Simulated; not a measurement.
# BaF6Cr, r2SCAN +U: a self-consistent calculation at fixed positions

Program: an electronic-structure code (development build), plane waves with its own PAW datasets. The cell is strained, with displaced atoms. It was generated, and needn't be a real material.

## Input

Lengths are in Å, energies in eV and positions fractional. Keys for the starting density, mixing and convergence are left out.

```yaml
crystal:
  lattice:
    - [3.566631, 2.071499, 2.51464]
    - [-3.639687, 2.259821, 2.4597]
    - [0.126564, -4.315452, 2.47306]
  atoms:
    - { symbol: Ba, position: [0.535469, 0.507975, 0.530203] }
    - { symbol: F, position: [0.244025, 0.875916, 0.265595] }
    - { symbol: F, position: [0.246003, 0.260246, 0.898063] }
    - { symbol: F, position: [0.905672, 0.255956, 0.251039] }
    - { symbol: F, position: [0.731771, 0.044422, 0.760089] }
    - { symbol: F, position: [0.078824, 0.723578, 0.739102] }
    - { symbol: F, position: [0.734574, 0.717671, 0.08589] }
    - { symbol: Cr, position: [0.986683, 0.999051, 0.990519] }
kpoints:
  mp_grid: { grid: [4, 4, 4], shift: [0.0, 0.0, 0.0] }
magnetization:
  spin_polarized: true
scf:
  occupations: { method: fermi_dirac }
hamiltonian:
  pseudopotentials: { kind: paw }
  xc: r2scan
  hubbard:
    projectors: all-electron-ortho-atomic
    sites: [{ species: Cr, l: d, u_eff: 6.39 }]
basis:
  ecutwfc: 500
```

## Result

- Free energy: -14209.9320 eV per cell, -1776.2415 eV per atom (its zero depends on the PAW datasets)
- Energy extrapolated to zero smearing: -14209.9320 eV per cell
- Valence electrons: 66
- k-points at the start of the run: 36
- Spin: collinear
- Total spin moment of the cell: about 2.0 μB

Electrons near each atom are the smooth valence density's integral over a sphere (radii in Å: Ba 1.40, F 0.96, Cr 1.40). The spheres may overlap, only waves up to 11 Å⁻¹ are summed, and the values aren't ionic charges. The spin moments are the program's own, from other spheres that don't overlap.

| Atom | Electrons | Spin moment, μB |
|---|---|---|
| Ba 1 | 7.28 | 0.00 |
| F 2 | 6.72 | -0.03 |
| F 3 | 6.75 | 0.01 |
| F 4 | 6.79 | -0.03 |
| F 5 | 6.85 | -0.02 |
| F 6 | 6.78 | -0.03 |
| F 7 | 6.75 | 0.00 |
| Cr 8 | 15.45 | 1.58 |

Eigenvalues of the Hubbard occupation matrices (spin up; spin down):

- Cr 8 3d: 0.24 0.31 0.38 0.97 0.97; 0.11 0.11 0.15 0.26 0.29

Long-wave Fourier components of the smooth valence density, as its integral over the cell times exp(-iG·r), in electrons:

| h k l | d, Å | Re | Im |
|---|---|---|---|
| 0 0 1 | 4.874 | 15.3 | 2.30 |
| 0 1 0 | 4.842 | 12.8 | 3.04 |
| 1 0 0 | 4.782 | 15.3 | 2.66 |
| 0 1 -1 | 3.789 | 12.9 | -1.60 |
| 1 0 -1 | 3.621 | 12.7 | 1.76 |
| 1 -1 0 | 3.599 | 12.8 | 1.04 |
| 1 0 1 | 3.238 | 13.0 | 0.98 |
| 1 1 0 | 3.235 | 11.8 | 0.55 |
| 0 1 1 | 3.165 | 12.2 | 0.15 |
| 1 1 -1 | 2.974 | 16.0 | 4.52 |
| 1 -1 1 | 2.965 | 14.3 | 5.34 |
| 1 -1 -1 | 2.831 | 15.8 | -0.93 |
| 1 1 1 | 2.482 | -20.4 | -2.82 |
| 0 0 2 | 2.437 | -5.69 | 1.47 |

This state isn't known to be the ground state.
